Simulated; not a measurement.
# Sb2TeSe2, BLYP: a self-consistent calculation at fixed positions

Program: an electronic-structure code (development build), plane waves with its own PAW datasets. The cell is strained, with displaced atoms. It was generated, and needn't be a real material.

## Input

Lengths are in Å, energies in eV and positions fractional. Keys for the starting density, mixing and convergence are left out.

```yaml
crystal:
  lattice:
    - [2.053776, 3.634515, 0.005976]
    - [-2.109837, 3.666881, -0.048349]
    - [0.148575, -2.492292, 9.953888]
  atoms:
    - { symbol: Sb, position: [0.512457, 0.335436, 0.198517] }
    - { symbol: Sb, position: [0.614298, 0.696598, 0.805816] }
    - { symbol: Te, position: [0.262859, 0.245529, 0.61151] }
    - { symbol: Se, position: [0.683642, 0.859525, 0.337859] }
    - { symbol: Se, position: [0.955304, 0.909902, 0.946917] }
kpoints:
  mp_grid: { grid: [5, 5, 2], shift: [0.5, 0.0, 0.0] }
magnetization:
  spin_polarized: false
scf:
  occupations: { method: fermi_dirac, width: 0.0537 }
  lower_state_search: "off"
hamiltonian:
  pseudopotentials: { kind: paw }
  xc: blyp
basis:
  ecutwfc: 420
```

## Result

- Free energy: -30958.1878 eV per cell, -6191.6376 eV per atom (its zero depends on the PAW datasets)
- Energy extrapolated to zero smearing: -30958.1762 eV per cell
- Valence electrons: 78
- k-points at the start of the run: 26
- Spin: not polarised

Electrons near each atom are the smooth valence density's integral over a sphere (radii in Å: Sb 1.40, Te 1.40, Se 1.40). The spheres may overlap, only waves up to 11 Å⁻¹ are summed, and the values aren't ionic charges.

| Atom | Electrons |
|---|---|
| Sb 1 | 13.01 |
| Sb 2 | 13.26 |
| Te 3 | 14.03 |
| Se 4 | 15.01 |
| Se 5 | 15.28 |

Long-wave Fourier components of the smooth valence density, as the integral over the cell of the density times exp(-iG·r), in electrons:

| h k l | d, Å | Re | Im |
|---|---|---|---|
| 0 0 1 | 9.937 | 4.21 | 1.61 |
| 0 0 2 | 4.968 | -11.8 | 8.47 |
| 1 1 -1 | 3.628 | 6.43 | 9.36 |
| 0 1 0 | 3.601 | 9.66 | 5.89 |
| 1 0 0 | 3.574 | -11.7 | 10.9 |
| 0 1 -1 | 3.559 | 6.84 | 11.2 |
| 1 1 0 | 3.536 | -12.2 | 11.7 |
| 1 0 -1 | 3.479 | -1.26 | -1.60 |
| 0 0 3 | 3.312 | 6.81 | 18.2 |
| 1 1 -2 | 3.293 | 4.93 | 6.84 |
| 1 0 1 | 3.257 | 17.2 | 16.8 |
| 0 1 1 | 3.235 | -1.51 | 8.06 |
| 0 1 -2 | 3.147 | 41.8 | -14.1 |
| 1 1 1 | 3.097 | 34.8 | 2.78 |

This state isn't known to be the ground state.
